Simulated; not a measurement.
# O3Al, r2SCAN: a self-consistent calculation at fixed positions

Program: an electronic-structure code (development build), plane waves with its own PAW datasets. The system is an isolated atom, molecule or cluster in a periodic box.

## Input

Lengths are in Å, energies in eV and positions fractional. Keys for the starting density, mixing and convergence are left out.

```yaml
crystal:
  lattice:
    - [11.204239, 0.0, 0.0]
    - [0.0, 10.67325, 0.0]
    - [0.0, 0.0, 11.554526]
  atoms:
    - { symbol: O, position: [0.471388494, 0.5728363, 0.394583466] }
    - { symbol: Al, position: [0.454524737, 0.4271637, 0.48019383] }
    - { symbol: O, position: [0.593080378, 0.441207669, 0.567843088] }
    - { symbol: O, position: [0.406919622, 0.509162212, 0.605416534] }
kpoints:
  mp_grid: { grid: [1, 1, 1], shift: [0.0, 0.0, 0.0] }
magnetization:
  spin_polarized: false
scf:
  occupations: { method: fermi_dirac }
  lower_state_search: "off"
hamiltonian:
  pseudopotentials: { kind: paw }
  xc: r2scan
total_charge: 1
basis:
  ecutwfc: 500
```

## Result

- Free energy: -2226.2183 eV per cell, -556.5546 eV per atom (its zero depends on the PAW datasets)
- Energy extrapolated to zero smearing: -2226.0810 eV per cell
- Valence electrons: 20
- k-points at the start of the run: 1
- Spin: not polarised

Electrons near each atom are the smooth valence density's integral over a sphere (radii in Å: O 0.95, Al 1.40). The spheres may overlap, only waves up to 11 Å⁻¹ are summed, and the values aren't ionic charges.

| Atom | Electrons |
|---|---|
| O 1 | 5.24 |
| Al 2 | 2.87 |
| O 3 | 5.21 |
| O 4 | 5.26 |

Long-wave Fourier components of the smooth valence density, as its integral over the cell times exp(-iG·r), in electrons:

| h k l | d, Å | Re | Im |
|---|---|---|---|
| 0 0 1 | 11.555 | -16.4 | 2.31 |
| 1 0 0 | 11.204 | -17.3 | -1.45 |
| 0 1 0 | 10.673 | -18.2 | 0.29 |
| 1 0 1 | 8.044 | 14.1 | -0.56 |
| 1 0 -1 | 8.044 | 14.1 | 2.13 |
| 0 1 1 | 7.840 | 17.1 | -2.34 |
| 0 1 -1 | 7.840 | 12.7 | 2.53 |
| 1 1 0 | 7.728 | 17.4 | 0.92 |
| 1 -1 0 | 7.728 | 14.0 | 2.05 |
| 1 1 1 | 6.424 | -16.4 | 1.12 |
| 1 1 -1 | 6.424 | -12.1 | -2.47 |
| 1 -1 1 | 6.424 | -9.50 | 0.23 |
| 1 -1 -1 | 6.424 | -13.3 | -2.24 |
| 0 0 2 | 5.777 | 7.53 | -3.94 |

This state isn't known to be the ground state.
